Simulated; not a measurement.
# SnTlK2S4Se, r2SCAN: a self-consistent calculation at fixed positions

Program: an electronic-structure code (development build), plane waves with its own PAW datasets. The cell is a crystal's, with a point defect. It was generated, and needn't be a real material.

## Input

Lengths are in Å, energies in eV and positions fractional. Keys for the starting density, mixing and convergence are left out.

```yaml
crystal:
  lattice:
    - [-3.932235, 4.161695, 3.47142]
    - [4.009091, -4.167035, 3.566842]
    - [3.879093, 4.113893, -3.477618]
  atoms:
    - { symbol: Sn, position: [0.500513, 0.50104, 0.999927] }
    - { symbol: Tl, position: [0.994055, 0.987217, 0.992557] }
    - { symbol: K, position: [0.491487, 0.000595, 0.491379] }
    - { symbol: K, position: [0.999535, 0.508433, 0.502554] }
    - { symbol: S, position: [0.572738, 0.556223, 0.658642] }
    - { symbol: S, position: [0.433153, 0.092485, 0.997891] }
    - { symbol: S, position: [0.912965, 0.915364, 0.341614] }
    - { symbol: S, position: [0.115368, 0.441938, 0.012074] }
    - { symbol: Se, position: [0.439413, 0.432497, 0.321696] }
kpoints:
  mp_grid: { grid: [4, 4, 3], shift: [0.0, 0.5, 0.0] }
magnetization:
  spin_polarized: false
scf:
  occupations: { method: fermi_dirac }
  lower_state_search: "off"
hamiltonian:
  pseudopotentials: { kind: paw }
  xc: r2scan
total_charge: -2
basis:
  ecutwfc: 500
```

## Result

- Free energy: -29669.4256 eV per cell, -3296.6028 eV per atom (its zero depends on the PAW datasets)
- Energy extrapolated to zero smearing: -29669.3624 eV per cell
- Valence electrons: 87
- k-points at the start of the run: 24
- Spin: not polarised

Electrons near each atom are the smooth valence density's integral over a sphere (radii in Å: Sn 1.40, Tl 1.40, K 1.40, S 1.32, Se 1.40). The spheres may overlap, only waves up to 11 Å⁻¹ are summed, and the values aren't ionic charges.

| Atom | Electrons |
|---|---|
| Sn 1 | 12.55 |
| Tl 2 | 11.50 |
| K 3 | 7.86 |
| K 4 | 7.85 |
| S 5 | 5.92 |
| S 6 | 5.44 |
| S 7 | 5.40 |
| S 8 | 5.46 |
| Se 9 | 15.94 |

Long-wave Fourier components of the smooth valence density, as its integral over the cell times exp(-iG·r), in electrons:

| h k l | d, Å | Re | Im |
|---|---|---|---|
| 1 -1 0 | 5.747 | 26.8 | -2.07 |
| 0 0 1 | 5.672 | 6.20 | -12.8 |
| 0 1 -1 | 5.364 | 8.77 | -8.13 |
| 1 0 0 | 5.357 | -14.9 | -5.67 |
| 0 1 0 | 5.309 | -14.4 | -4.74 |
| 1 0 -1 | 5.194 | 8.33 | -9.80 |
| 1 -1 1 | 4.138 | 17.8 | -9.96 |
| 1 -1 -1 | 3.943 | 16.9 | 11.6 |
| 1 1 -1 | 3.518 | 3.86 | 4.60 |
| 1 -2 1 | 3.279 | 7.67 | -3.26 |
| 2 -1 0 | 3.248 | -10.7 | 5.76 |
| 1 0 1 | 3.248 | -0.85 | 3.29 |
| 0 1 -2 | 3.224 | 2.11 | 1.42 |
| 1 -2 0 | 3.216 | -11.2 | -3.82 |

This state isn't known to be the ground state.
